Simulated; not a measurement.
# F6FeSn, PBE with spin-orbit coupling: a self-consistent calculation at fixed positions

Program: an electronic-structure code (development build), plane waves with its own PAW datasets. The cell matches entry 1537432 of the Crystallography Open Database, at 1.035 times its volume per atom.

## Input

Lengths are in Å, energies in eV and positions fractional. Keys for the starting density, mixing and convergence are left out.

```yaml
crystal:
  lattice:
    - [5.330322, 0.0, 0.0]
    - [-2.665161, 4.616201, 0.0]
    - [-2.665161, 1.538734, 4.741327]
  atoms:
    - { symbol: F, position: [0.421, 0.981, 0.249] }
    - { symbol: F, position: [0.019, 0.191, 0.249] }
    - { symbol: F, position: [0.809, 0.579, 0.249] }
    - { symbol: F, position: [0.579, 0.019, 0.751] }
    - { symbol: F, position: [0.981, 0.809, 0.751] }
    - { symbol: F, position: [0.191, 0.421, 0.751] }
    - { symbol: Fe, position: [0.5, 0.5, 0.5], spin: 4, spin_axis: [0.97407, 0.09044, 0.20737] }
    - { symbol: Sn, position: [0.0, 0.0, 0.0] }
kpoints:
  mp_grid: { grid: [4, 4, 4], shift: [0.0, 0.0, 0.0] }
magnetization:
  noncollinear: true
  spin_orbit: true
scf:
  occupations: { method: fermi_dirac, width: 0.0363 }
hamiltonian:
  pseudopotentials: { kind: paw_fr }
  xc: pbe
basis:
  ecutwfc: 420
```

## Result

- Free energy: -15356.6665 eV per cell, -1919.5833 eV per atom (its zero depends on the PAW datasets)
- Energy extrapolated to zero smearing: -15356.6635 eV per cell
- Valence electrons: 72
- k-points at the start of the run: 36
- Spin: spinor wavefunctions
- Total spin moment of the cell: about (3.5, -2.0, 0.1) μB

Electrons near each atom are the smooth valence density's integral over a sphere (radii in Å: F 0.96, Fe 1.40, Sn 1.40). The spheres may overlap, only waves up to 11 Å⁻¹ are summed, and the values aren't ionic charges. The spin moments are the program's own, under a smooth weight round each atom that overlaps its neighbours', so an atom can show some of a neighbour's spin and they needn't add up to the total.

| Atom | Electrons | Spin moment (x, y, z), μB |
|---|---|---|
| F 1 | 6.67 | 0.04, -0.03, 0.00 |
| F 2 | 6.67 | 0.04, -0.02, 0.00 |
| F 3 | 6.67 | 0.04, -0.02, 0.00 |
| F 4 | 6.67 | 0.04, -0.03, 0.00 |
| F 5 | 6.67 | 0.04, -0.02, 0.00 |
| F 6 | 6.67 | 0.04, -0.02, 0.00 |
| Fe 7 | 14.40 | 3.07, -1.73, 0.11 |
| Sn 8 | 12.55 | 0.01, 0.00, 0.00 |

Long-wave Fourier components of the smooth valence density, as its integral over the cell times exp(-iG·r), in electrons:

| h k l | d, Å | Re | Im |
|---|---|---|---|
| 0 0 1 | 4.741 | -2.52 | 0.00 |
| 0 1 0 | 4.391 | 3.13 | 0.00 |
| 1 0 0 | 4.391 | 3.14 | 0.00 |
| 1 -1 -1 | 4.391 | 3.10 | 0.00 |
| 0 1 1 | 3.872 | 17.8 | 0.00 |
| 1 0 -1 | 3.872 | 17.8 | 0.00 |
| 1 -1 0 | 3.872 | 17.9 | 0.00 |
| 0 1 -1 | 2.817 | 21.9 | 0.00 |
| 1 0 1 | 2.817 | 21.9 | 0.00 |
| 1 -1 -2 | 2.817 | 22.0 | 0.00 |
| 1 1 0 | 2.665 | 4.24 | 0.00 |
| 1 -2 -1 | 2.665 | 4.31 | 0.00 |
| 2 -1 -1 | 2.665 | 4.31 | 0.00 |
| 0 1 2 | 2.422 | -7.81 | 0.00 |

This state isn't known to be the ground state.
